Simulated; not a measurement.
# Ca2Mn2Bi4, r2SCAN: a self-consistent calculation at fixed positions

Program: an electronic-structure code (development build), plane waves with its own PAW datasets. The cell is disordered. It was generated, and needn't be a real material.

## Input

Lengths are in Å, energies in eV and positions fractional. Keys for the starting density, mixing and convergence are left out.

```yaml
crystal:
  lattice:
    - [6.327167, -1.233335, 0.979215]
    - [0.192989, 5.703224, 0.073522]
    - [-1.341671, 0.367578, 6.631817]
  atoms:
    - { symbol: Ca, position: [0.781462, 0.809839, 0.952252] }
    - { symbol: Ca, position: [0.645499, 0.14803, 0.369827] }
    - { symbol: Mn, position: [0.837893, 0.671497, 0.507366] }
    - { symbol: Mn, position: [0.537303, 0.254088, 0.827044] }
    - { symbol: Bi, position: [0.297198, 0.802429, 0.63556] }
    - { symbol: Bi, position: [0.369588, 0.575501, 0.189113] }
    - { symbol: Bi, position: [0.122966, 0.074831, 0.26953] }
    - { symbol: Bi, position: [0.073533, 0.277084, 0.75089] }
kpoints:
  mp_grid: { grid: [3, 3, 3], shift: [0.5, 0.5, 0.5] }
magnetization:
  spin_polarized: false
scf:
  occupations: { method: gaussian, width: 0.1741 }
  lower_state_search: "off"
hamiltonian:
  pseudopotentials: { kind: paw }
  xc: r2scan
basis:
  ecutwfc: 500
```

## Result

- Free energy: -61088.2944 eV per cell, -7636.0368 eV per atom (its zero depends on the PAW datasets)
- Energy extrapolated to zero smearing: -61088.2184 eV per cell
- Valence electrons: 110
- k-points at the start of the run: 14
- Spin: not polarised

Electrons near each atom are the smooth valence density's integral over a sphere (radii in Å: Ca 1.40, Mn 1.40, Bi 1.40). The spheres may overlap, only waves up to 11 Å⁻¹ are summed, and the values aren't ionic charges.

| Atom | Electrons |
|---|---|
| Ca 1 | 8.37 |
| Ca 2 | 8.38 |
| Mn 3 | 13.92 |
| Mn 4 | 13.89 |
| Bi 5 | 12.80 |
| Bi 6 | 12.80 |
| Bi 7 | 12.86 |
| Bi 8 | 12.77 |

Long-wave Fourier components of the smooth valence density, as its integral over the cell times exp(-iG·r), in electrons:

| h k l | d, Å | Re | Im |
|---|---|---|---|
| 0 0 1 | 6.756 | -10.3 | 6.96 |
| 1 0 0 | 6.435 | -1.55 | -6.38 |
| 0 1 0 | 5.631 | 3.01 | -1.02 |
| 1 0 -1 | 4.773 | -6.25 | -1.45 |
| 1 -1 0 | 4.597 | 9.39 | -4.40 |
| 1 0 1 | 4.555 | -12.8 | -1.87 |
| 0 1 1 | 4.441 | 5.27 | -13.5 |
| 0 1 -1 | 4.218 | -8.59 | -7.92 |
| 1 1 0 | 3.951 | 2.36 | 2.19 |
| 1 -1 -1 | 3.943 | 3.29 | 22.2 |
| 1 -1 1 | 3.673 | 16.6 | -1.25 |
| 1 1 1 | 3.423 | 3.75 | -2.21 |
| 1 1 -1 | 3.399 | 5.14 | 20.2 |
| 0 0 2 | 3.378 | -15.7 | 4.89 |

This state isn't known to be the ground state.
